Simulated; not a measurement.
# RhO3Sr, PBEsol +U: a self-consistent calculation at fixed positions

Program: an electronic-structure code (development build), plane waves with its own PAW datasets. The cell is a known structure type with other elements put in, at an estimated volume. It was generated, and needn't be a real material.

## Input

Lengths are in Å, energies in eV and positions fractional. Keys for the starting density, mixing and convergence are left out.

```yaml
crystal:
  lattice:
    - [4.01108433, 0.0, 0.0]
    - [0.0, 4.01108433, 0.0]
    - [0.0, 0.0, 4.01108433]
  atoms:
    - { symbol: Rh, position: [0.0, 0.0, 0.0], spin: 1.0 }
    - { symbol: O, position: [0.5, 0.0, 0.0] }
    - { symbol: O, position: [0.0, 0.5, 0.0] }
    - { symbol: O, position: [0.0, 0.0, 0.5] }
    - { symbol: Sr, position: [0.5, 0.5, 0.5] }
kpoints:
  mp_grid: { grid: [5, 5, 5], shift: [0.0, 0.0, 0.0] }
magnetization:
  spin_polarized: true
scf:
  occupations: { method: fermi_dirac, width: 0.0909 }
hamiltonian:
  pseudopotentials: { kind: paw }
  xc: pbesol
  hubbard:
    sites: [{ species: Rh, l: d, u_eff: 3.85 }]
    projectors: all-electron-ortho-atomic
basis:
  ecutwfc: 420
```

## Result

- Free energy: -11510.9916 eV per cell, -2302.1983 eV per atom (its zero depends on the PAW datasets)
- Energy extrapolated to zero smearing: -11510.9371 eV per cell
- Valence electrons: 45
- k-points at the start of the run: 63 (the crystal's symmetry wasn't imposed)
- Spin: collinear
- Total spin moment of the cell: about 1.2 μB

Electrons near each atom are the smooth valence density's integral over a sphere (radii in Å: Rh 1.40, O 0.95, Sr 1.40). The spheres may overlap, only waves up to 11 Å⁻¹ are summed, and the values aren't ionic charges. The spin moments are the program's own, from other spheres that don't overlap.

| Atom | Electrons | Spin moment, μB |
|---|---|---|
| Rh 1 | 16.73 | 0.54 |
| O 2 | 5.63 | 0.16 |
| O 3 | 5.63 | 0.16 |
| O 4 | 5.63 | 0.16 |
| Sr 5 | 7.99 | 0.01 |

Eigenvalues of the Hubbard occupation matrices (spin up; spin down):

- Rh 1 4d: 0.49 0.49 0.99 0.99 0.99; 0.42 0.42 0.85 0.85 0.85

Long-wave Fourier components of the smooth valence density, as the integral over the cell of the density times exp(-iG·r), in electrons:

| h k l | d, Å | Re | Im |
|---|---|---|---|
| 0 0 1 | 4.011 | 11.7 | 0.00 |
| 0 1 0 | 4.011 | 11.7 | 0.00 |
| 1 0 0 | 4.011 | 11.7 | 0.00 |
| 0 1 1 | 2.836 | 9.99 | 0.00 |
| 0 1 -1 | 2.836 | 9.99 | 0.00 |
| 1 0 1 | 2.836 | 9.99 | 0.00 |
| 1 0 -1 | 2.836 | 9.99 | 0.00 |
| 1 1 0 | 2.836 | 9.99 | 0.00 |
| 1 -1 0 | 2.836 | 9.99 | 0.00 |
| 1 1 1 | 2.316 | -5.74 | 0.00 |
| 1 1 -1 | 2.316 | -5.74 | 0.00 |
| 1 -1 1 | 2.316 | -5.74 | 0.00 |
| 1 -1 -1 | 2.316 | -5.74 | 0.00 |
| 0 0 2 | 2.006 | 17.9 | 0.00 |

This state isn't known to be the ground state.
